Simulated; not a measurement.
# O6La2In2, RPBE with spin-orbit coupling: a self-consistent calculation at fixed positions

Program: an electronic-structure code (development build), plane waves with its own PAW datasets. The cell is a known structure type with other elements put in, then strained and with its atoms displaced. It was generated, and needn't be a real material.

## Input

Lengths are in Å, energies in eV and positions fractional. Keys for the starting density, mixing and convergence are left out.

```yaml
crystal:
  lattice:
    - [2.70136, 2.786049, 3.920214]
    - [5.523304, 0.006138, 0.012725]
    - [-2.695141, 2.768916, -3.912273]
  atoms:
    - { symbol: O, position: [0.710519, 0.210903, 0.617856] }
    - { symbol: O, position: [0.292786, 0.711346, 0.268869] }
    - { symbol: La, position: [0.253053, 0.251572, 0.237072] }
    - { symbol: La, position: [0.74599, 0.745176, 0.742153] }
    - { symbol: O, position: [0.27023, 0.80096, 0.794306] }
    - { symbol: O, position: [0.770931, 0.716765, 0.257124] }
    - { symbol: O, position: [0.771802, 0.174718, 0.202854] }
    - { symbol: O, position: [0.216832, 0.308475, 0.737101] }
    - { symbol: In, position: [0.467542, 0.513258, 0.002773] }
    - { symbol: In, position: [0.995179, 0.972073, 0.521179] }
kpoints:
  mp_grid: { grid: [4, 4, 4], shift: [0.0, 0.0, 0.0] }
magnetization:
  noncollinear: true
  spin_orbit: true
scf:
  occupations: { method: fermi_dirac }
hamiltonian:
  pseudopotentials: { kind: paw_fr }
  xc: rpbe
basis:
  ecutwfc: 420
```

## Result

- Free energy: -27159.2954 eV per cell, -2715.9295 eV per atom (its zero depends on the PAW datasets)
- Energy extrapolated to zero smearing: -27159.2954 eV per cell
- Valence electrons: 84
- k-points at the start of the run: 36
- Spin: spinor wavefunctions, with every site's spin moment under 0.01 μB

Electrons near each atom are the smooth valence density's integral over a sphere (radii in Å: O 0.95, La 1.40, In 1.40). The spheres may overlap, only waves up to 11 Å⁻¹ are summed, and the values aren't ionic charges.

| Atom | Electrons |
|---|---|
| O 1 | 6.06 |
| O 2 | 5.93 |
| La 3 | 8.22 |
| La 4 | 8.18 |
| O 5 | 5.95 |
| O 6 | 5.86 |
| O 7 | 5.74 |
| O 8 | 5.85 |
| In 9 | 13.20 |
| In 10 | 13.89 |

Long-wave Fourier components of the smooth valence density, as the integral over the cell of the density times exp(-iG·r), in electrons:

| h k l | d, Å | Re | Im |
|---|---|---|---|
| 0 1 0 | 4.541 | 0.72 | 3.02 |
| 1 0 0 | 4.535 | -1.02 | -1.56 |
| 0 0 1 | 4.523 | -1.96 | -0.62 |
| 1 1 -1 | 4.482 | -1.77 | -1.58 |
| 1 1 0 | 3.921 | 15.5 | 5.04 |
| 0 1 -1 | 3.912 | -14.8 | -0.13 |
| 1 0 -1 | 3.910 | -17.0 | -6.57 |
| 1 -1 0 | 2.782 | 12.6 | 5.57 |
| 0 1 1 | 2.780 | -12.9 | 3.15 |
| 1 0 1 | 2.777 | -10.4 | -3.81 |
| 1 2 -1 | 2.761 | -13.3 | -5.59 |
| 2 1 -1 | 2.758 | -11.3 | -4.07 |
| 1 1 -2 | 2.749 | 14.0 | 6.50 |
| 1 -1 -1 | 2.370 | -0.65 | 2.34 |

This state isn't known to be the ground state.
